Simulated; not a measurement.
# NSnCa3, r2SCAN0: a self-consistent calculation at fixed positions

Program: an electronic-structure code (development build), plane waves with its own PAW datasets. The cell matches entry 1527235 of the Crystallography Open Database, at 1.027 times its volume per atom.

## Input

Lengths are in Å, energies in eV and positions fractional. Keys for the starting density, mixing and convergence are left out.

```yaml
crystal:
  lattice:
    - [4.990448, 0.0, 0.0]
    - [0.0, 4.990448, 0.0]
    - [0.0, 0.0, 4.990448]
  atoms:
    - { symbol: "N", position: [0.0, 0.0, 0.0] }
    - { symbol: Sn, position: [0.5, 0.5, 0.5] }
    - { symbol: Ca, position: [0.0, 0.5, 0.5] }
    - { symbol: Ca, position: [0.5, 0.0, 0.5] }
    - { symbol: Ca, position: [0.5, 0.5, 0.0] }
kpoints:
  mp_grid: { grid: [2, 2, 2], shift: [0, 0, 0] }
magnetization:
  spin_polarized: false
scf:
  occupations: { method: methfessel_paxton, width: 0.0237 }
hamiltonian:
  pseudopotentials: { kind: paw }
  xc: r2scan0
basis:
  ecutwfc: 500
```

## Result

The hybrid ran on the mesh above. Its free energy and density were then corrected to a 4×4×4 mesh, by adding the change that an r2SCAN run showed between the two meshes.

- Free energy: -11878.6550 eV per cell, -2375.7310 eV per atom (its zero depends on the PAW datasets)
- Valence electrons: 49
- k-points at the start of the run: 4
- Spin: not polarised

Electrons near each atom are the smooth valence density's integral over a sphere (radii in Å: N 1.02, Sn 1.40, Ca 1.40). The spheres may overlap, only waves up to 11 Å⁻¹ are summed, and the values aren't ionic charges.

| Atom | Electrons |
|---|---|
| N 1 | 4.27 |
| Sn 2 | 13.25 |
| Ca 3 | 8.72 |
| Ca 4 | 8.72 |
| Ca 5 | 8.72 |

Long-wave Fourier components of the smooth valence density, as its integral over the cell times exp(-iG·r), in electrons:

| h k l | d, Å | Re | Im |
|---|---|---|---|
| 0 0 1 | 4.990 | -14.6 | 0.00 |
| 0 1 0 | 4.990 | -14.6 | 0.00 |
| 1 0 0 | 4.990 | -14.6 | 0.00 |
| 0 1 1 | 3.529 | 7.19 | 0.00 |
| 0 1 -1 | 3.529 | 7.19 | 0.00 |
| 1 0 1 | 3.529 | 7.19 | 0.00 |
| 1 0 -1 | 3.529 | 7.19 | 0.00 |
| 1 1 0 | 3.529 | 7.19 | 0.00 |
| 1 -1 0 | 3.529 | 7.19 | 0.00 |
| 1 1 1 | 2.881 | 11.6 | 0.00 |
| 1 1 -1 | 2.881 | 11.6 | 0.00 |
| 1 -1 1 | 2.881 | 11.6 | 0.00 |
| 1 -1 -1 | 2.881 | 11.6 | 0.00 |
| 0 0 2 | 2.495 | 23.5 | 0.00 |

This state isn't known to be the ground state.
